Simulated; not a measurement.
# HoSi2Mn2, PBE: a self-consistent calculation at fixed positions

Program: an electronic-structure code (development build), plane waves with its own PAW datasets. The cell is strained, with displaced atoms. It was generated, and needn't be a real material.

## Input

Lengths are in Å, energies in eV and positions fractional. Keys for the starting density, mixing and convergence are left out.

```yaml
crystal:
  lattice:
    - [-0.023464, 3.915704, 0.01958]
    - [3.930576, -0.023464, -0.008889]
    - [1.965407, 1.920013, -5.187856]
  atoms:
    - { symbol: Ho, position: [0.020252, 0.996375, 0.004751] }
    - { symbol: Si, position: [0.35985, 0.367867, 0.266827] }
    - { symbol: Si, position: [0.592315, 0.633065, 0.758557] }
    - { symbol: Mn, position: [0.762038, 0.282566, 0.485395] }
    - { symbol: Mn, position: [0.233854, 0.730199, 0.505219] }
kpoints:
  mp_grid: { grid: [5, 5, 4], shift: [0.0, 0.0, 0.5] }
magnetization:
  spin_polarized: false
scf:
  occupations: { method: fermi_dirac }
  lower_state_search: "off"
hamiltonian:
  pseudopotentials: { kind: paw }
  xc: pbe
basis:
  ecutwfc: 420
```

## Result

- Free energy: -20388.3592 eV per cell, -4077.6718 eV per atom (its zero depends on the PAW datasets)
- Energy extrapolated to zero smearing: -20387.9327 eV per cell
- Valence electrons: 59
- k-points at the start of the run: 50
- Spin: not polarised

Electrons near each atom are the smooth valence density's integral over a sphere (radii in Å: Ho 1.40, Si 1.40, Mn 1.40). The spheres may overlap, only waves up to 11 Å⁻¹ are summed, and the values aren't ionic charges.

| Atom | Electrons |
|---|---|
| Ho 1 | 18.97 |
| Si 2 | 3.92 |
| Si 3 | 3.69 |
| Mn 4 | 14.91 |
| Mn 5 | 14.91 |

Long-wave Fourier components of the smooth valence density, as the integral over the cell of the density times exp(-iG·r), in electrons:

| h k l | d, Å | Re | Im |
|---|---|---|---|
| 0 0 1 | 5.193 | -8.74 | -1.30 |
| 0 1 1 | 3.681 | 15.2 | 0.09 |
| 1 0 0 | 3.676 | 14.7 | -2.35 |
| 0 1 0 | 3.671 | 9.16 | 0.51 |
| 1 0 1 | 3.652 | 12.3 | -2.60 |
| 1 -1 0 | 2.791 | -5.35 | -2.69 |
| 1 1 1 | 2.757 | -5.04 | -1.63 |
| 1 0 -1 | 2.607 | 10.2 | -0.91 |
| 0 1 2 | 2.604 | 12.4 | -0.63 |
| 0 0 2 | 2.596 | 29.4 | 0.62 |
| 0 1 -1 | 2.592 | 17.4 | 0.42 |
| 1 0 2 | 2.581 | 12.3 | -2.30 |
| 1 -1 -1 | 2.469 | 29.7 | -0.96 |
| 1 -1 1 | 2.448 | 28.9 | -0.62 |

This state isn't known to be the ground state. Spin polarisation was switched off, and a magnetic state may lie much lower.
